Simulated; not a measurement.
# Cd4Ti4O12, BLYP: a self-consistent calculation at fixed positions

Program: an electronic-structure code (development build), plane waves with its own PAW datasets. The cell is strained, with displaced atoms. It was generated, and needn't be a real material.

## Input

Lengths are in Å, energies in eV and positions fractional. Keys for the starting density, mixing and convergence are left out.

```yaml
crystal:
  lattice:
    - [2.376156, -1.778008, -4.342864]
    - [-2.28115, 7.710598, -4.267149]
    - [3.380603, 1.792835, 4.289298]
  atoms:
    - { symbol: Cd, position: [0.510383, 0.179663, 0.017827] }
    - { symbol: Cd, position: [0.016739, 0.675581, 0.042466] }
    - { symbol: Cd, position: [0.982374, 0.336799, 0.979272] }
    - { symbol: Cd, position: [0.486525, 0.812329, 0.988626] }
    - { symbol: Ti, position: [0.240779, 0.071986, 0.474014] }
    - { symbol: Ti, position: [0.724391, 0.575733, 0.46447] }
    - { symbol: Ti, position: [0.250711, 0.421183, 0.516203] }
    - { symbol: Ti, position: [0.760475, 0.924877, 0.535034] }
    - { symbol: O, position: [0.005482, 0.486149, 0.7693] }
    - { symbol: O, position: [0.513163, 0.979889, 0.755784] }
    - { symbol: O, position: [0.536986, 0.272213, 0.758731] }
    - { symbol: O, position: [0.036914, 0.778806, 0.773253] }
    - { symbol: O, position: [0.089749, 0.122661, 0.771482] }
    - { symbol: O, position: [0.62739, 0.629137, 0.777128] }
    - { symbol: O, position: [0.468087, 0.016137, 0.230931] }
    - { symbol: O, position: [0.951703, 0.508514, 0.233637] }
    - { symbol: O, position: [0.974945, 0.223448, 0.233032] }
    - { symbol: O, position: [0.470515, 0.745001, 0.237983] }
    - { symbol: O, position: [0.405228, 0.37235, 0.211464] }
    - { symbol: O, position: [0.899776, 0.857099, 0.229494] }
kpoints:
  mp_grid: { grid: [4, 2, 4], shift: [0.0, 0.0, 0.0] }
magnetization:
  spin_polarized: false
scf:
  occupations: { method: fermi_dirac }
  lower_state_search: "off"
hamiltonian:
  pseudopotentials: { kind: paw }
  xc: blyp
basis:
  ecutwfc: 420
```

## Result

- Free energy: -49933.0691 eV per cell, -2496.6535 eV per atom (its zero depends on the PAW datasets)
- Energy extrapolated to zero smearing: -49933.0404 eV per cell
- Valence electrons: 200
- k-points at the start of the run: 20
- Spin: not polarised

Electrons near each atom are the smooth valence density's integral over a sphere (radii in Å: Cd 1.40, Ti 1.40, O 0.95). The spheres may overlap, only waves up to 11 Å⁻¹ are summed, and the values aren't ionic charges.

| Atom | Electrons |
|---|---|
| Cd 1 | 19.57 |
| Cd 2 | 19.73 |
| Cd 3 | 19.71 |
| Cd 4 | 20.07 |
| Ti 5 | 10.96 |
| Ti 6 | 10.96 |
| Ti 7 | 10.88 |
| Ti 8 | 11.01 |
| O 9 | 5.72 |
| O 10 | 5.69 |
| O 11 | 5.75 |
| O 12 | 5.70 |
| O 13 | 5.70 |
| O 14 | 5.76 |
| O 15 | 5.68 |
| O 16 | 5.77 |
| O 17 | 5.71 |
| O 18 | 5.92 |
| O 19 | 5.72 |
| O 20 | 5.76 |

Long-wave Fourier components of the smooth valence density, as its integral over the cell times exp(-iG·r), in electrons:

| h k l | d, Å | Re | Im |
|---|---|---|---|
| 0 1 0 | 8.769 | -2.00 | 1.62 |
| 0 0 1 | 4.929 | 37.1 | -3.42 |
| 0 1 -1 | 4.894 | -6.10 | -1.23 |
| 1 0 -1 | 4.643 | 1.84 | 0.33 |
| 1 0 0 | 4.638 | 0.17 | 1.44 |
| 0 2 0 | 4.385 | -19.0 | 2.43 |
| 1 -1 0 | 4.354 | -16.6 | -3.14 |
| 1 1 -1 | 4.314 | -12.6 | -1.49 |
| 1 -1 -1 | 3.921 | -47.3 | -2.04 |
| 1 1 0 | 3.885 | -47.0 | -3.12 |
| 0 1 1 | 3.876 | -0.48 | 2.49 |
| 0 2 -1 | 3.825 | -54.8 | -2.17 |
| 1 -2 0 | 3.429 | 3.68 | -1.11 |
| 1 2 -1 | 3.389 | 6.30 | -0.51 |

This state isn't known to be the ground state.
